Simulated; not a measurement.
# Cu4Li4S8, PBE: a self-consistent calculation at fixed positions

Program: an electronic-structure code (development build), plane waves with its own PAW datasets. The cell is a known structure type with other elements put in, then strained and with its atoms displaced. It was generated, and needn't be a real material.

## Input

Lengths are in Å, energies in eV and positions fractional. Keys for the starting density, mixing and convergence are left out.

```yaml
crystal:
  lattice:
    - [-2.585383, 2.759343, 5.224142]
    - [5.124312, -0.129436, 0.041215]
    - [2.326511, 7.667408, -5.049438]
  atoms:
    - { symbol: Cu, position: [0.990913, 0.965547, 0.01055], spin: 1.0 }
    - { symbol: Cu, position: [0.4699, 0.9958, 0.515893], spin: 1.0 }
    - { symbol: Cu, position: [0.124904, 0.226743, 0.62755], spin: 1.0 }
    - { symbol: Cu, position: [0.611039, 0.245301, 0.135926], spin: 1.0 }
    - { symbol: Li, position: [0.27314, 0.484306, 0.239205] }
    - { symbol: Li, position: [0.733896, 0.481462, 0.743576] }
    - { symbol: Li, position: [0.370402, 0.769616, 0.872595] }
    - { symbol: Li, position: [0.864868, 0.740732, 0.369851] }
    - { symbol: S, position: [0.298311, 0.298446, 0.04797] }
    - { symbol: S, position: [0.808152, 0.308435, 0.545665] }
    - { symbol: S, position: [0.189206, 0.115152, 0.451985] }
    - { symbol: S, position: [0.742776, 0.189227, 0.952154] }
    - { symbol: S, position: [0.086828, 0.916641, 0.810261] }
    - { symbol: S, position: [0.556699, 0.912964, 0.317749] }
    - { symbol: S, position: [0.391944, 0.617592, 0.671684] }
    - { symbol: S, position: [0.920641, 0.62437, 0.151995] }
kpoints:
  mp_grid: { grid: [3, 4, 2], shift: [0.0, 0.5, 0.5] }
magnetization:
  spin_polarized: true
scf:
  occupations: { method: fermi_dirac }
hamiltonian:
  pseudopotentials: { kind: paw }
  xc: pbe
basis:
  ecutwfc: 420
```

## Result

- Free energy: -34540.0798 eV per cell, -2158.7550 eV per atom (its zero depends on the PAW datasets)
- Energy extrapolated to zero smearing: -34539.9074 eV per cell
- Valence electrons: 136
- k-points at the start of the run: 12
- Spin: collinear, with every site's spin moment under 0.01 μB

Electrons near each atom are the smooth valence density's integral over a sphere (radii in Å: Cu 1.40, Li 1.40, S 1.32). The spheres may overlap, only waves up to 11 Å⁻¹ are summed, and the values aren't ionic charges.

| Atom | Electrons |
|---|---|
| Cu 1 | 19.61 |
| Cu 2 | 19.32 |
| Cu 3 | 19.50 |
| Cu 4 | 19.26 |
| Li 5 | 2.96 |
| Li 6 | 2.97 |
| Li 7 | 3.09 |
| Li 8 | 2.99 |
| S 9 | 5.54 |
| S 10 | 5.41 |
| S 11 | 5.63 |
| S 12 | 5.36 |
| S 13 | 5.51 |
| S 14 | 5.44 |
| S 15 | 5.52 |
| S 16 | 5.74 |

Long-wave Fourier components of the smooth valence density, as its integral over the cell times exp(-iG·r), in electrons:

| h k l | d, Å | Re | Im |
|---|---|---|---|
| 0 0 1 | 9.185 | -0.24 | 0.33 |
| 1 0 0 | 5.863 | 0.54 | -4.66 |
| 1 0 -1 | 5.198 | -1.04 | 3.39 |
| 1 0 1 | 4.720 | 34.2 | 32.6 |
| 0 1 0 | 4.624 | 34.6 | -29.7 |
| 0 0 2 | 4.593 | 29.6 | -35.9 |
| 1 -1 0 | 4.573 | 1.20 | -8.91 |
| 1 -1 -1 | 4.561 | 30.9 | -29.8 |
| 0 1 1 | 4.430 | -3.34 | 4.24 |
| 0 1 -1 | 3.884 | -2.60 | 1.26 |
| 1 0 -2 | 3.817 | 5.78 | -3.05 |
| 1 -1 1 | 3.746 | -0.24 | -3.00 |
| 1 -1 -2 | 3.726 | 3.52 | -2.61 |
| 0 1 2 | 3.561 | 0.36 | -2.96 |

This state isn't known to be the ground state.
